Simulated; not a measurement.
# Pb2O7N2F2Hg, a composed functional: a self-consistent calculation at fixed positions

Program: an electronic-structure code (development build), plane waves with its own PAW datasets. The cell is a crystal's, with a point defect. It was generated, and needn't be a real material.

## Input

Lengths are in Å, energies in eV and positions fractional. Keys for the starting density, mixing and convergence are left out.

```yaml
crystal:
  lattice:
    - [-5.363749, 0.001696, -0.000715]
    - [0.000679, -0.007302, 5.10142]
    - [-0.00213, 7.799649, 2.53951]
  atoms:
    - { symbol: Pb, position: [0.982818, 0.123397, 0.760502] }
    - { symbol: Pb, position: [0.004944, 0.872652, 0.242651] }
    - { symbol: O, position: [0.505677, 0.286566, 0.771668] }
    - { symbol: O, position: [0.496339, 0.057908, 0.236565] }
    - { symbol: O, position: [0.286089, 0.678453, 0.619646] }
    - { symbol: O, position: [0.711949, 0.301337, 0.377238] }
    - { symbol: O, position: [0.719131, 0.673638, 0.606005] }
    - { symbol: O, position: [0.281148, 0.304435, 0.376466] }
    - { symbol: "N", position: [0.506572, 0.541311, 0.673326] }
    - { symbol: "N", position: [0.49833, 0.21175, 0.326507] }
    - { symbol: F, position: [0.721718, 0.766033, 0.002263] }
    - { symbol: F, position: [0.268661, 0.772143, 0.002547] }
    - { symbol: O, position: [0.989536, 0.274849, 0.012162] }
    - { symbol: Hg, position: [0.536607, 0.26676, 0.009807] }
kpoints:
  mp_grid: { grid: [4, 4, 3], shift: [0.5, 0.5, 0.5] }
magnetization:
  spin_polarized: false
scf:
  occupations: { method: fermi_dirac }
  lower_state_search: "off"
hamiltonian:
  pseudopotentials: { kind: paw }
  xc: { exchange: { slater: 0.87, rpbe: 0.13 }, correlation: vwn5 }
basis:
  ecutwfc: 420
```

## Result

- Free energy: -43127.1273 eV per cell, -3080.5091 eV per atom (its zero depends on the PAW datasets)
- Energy extrapolated to zero smearing: -43127.1232 eV per cell
- Valence electrons: 114
- k-points at the start of the run: 24
- Spin: not polarised

Electrons near each atom are the smooth valence density's integral over a sphere (radii in Å: Pb 1.40, O 0.95, N 1.02, F 0.96, Hg 1.40). The spheres may overlap, only waves up to 11 Å⁻¹ are summed, and the values aren't ionic charges.

| Atom | Electrons |
|---|---|
| Pb 1 | 11.72 |
| Pb 2 | 11.75 |
| O 3 | 5.96 |
| O 4 | 6.16 |
| O 5 | 5.65 |
| O 6 | 5.72 |
| O 7 | 5.69 |
| O 8 | 5.68 |
| N 9 | 5.91 |
| N 10 | 6.20 |
| F 11 | 6.60 |
| F 12 | 6.59 |
| O 13 | 5.45 |
| Hg 14 | 19.01 |

Long-wave Fourier components of the smooth valence density, as its integral over the cell times exp(-iG·r), in electrons:

| h k l | d, Å | Re | Im |
|---|---|---|---|
| 0 0 1 | 7.803 | 19.4 | -2.41 |
| 1 0 0 | 5.364 | -14.4 | 5.12 |
| 0 1 0 | 4.853 | 6.28 | -18.8 |
| 0 1 1 | 4.845 | 6.76 | -18.9 |
| 1 0 1 | 4.421 | -6.35 | 4.23 |
| 1 0 -1 | 4.419 | -3.65 | 2.91 |
| 0 0 2 | 3.902 | 2.01 | -1.92 |
| 0 1 -1 | 3.648 | 8.22 | 2.62 |
| 0 1 2 | 3.637 | 5.48 | 5.43 |
| 1 -1 0 | 3.599 | 8.74 | -16.5 |
| 1 1 0 | 3.598 | 17.7 | 15.6 |
| 1 -1 -1 | 3.595 | 11.5 | -15.4 |
| 1 1 1 | 3.595 | 17.5 | 16.1 |
| 1 0 2 | 3.156 | -12.9 | 3.93 |

This state isn't known to be the ground state.
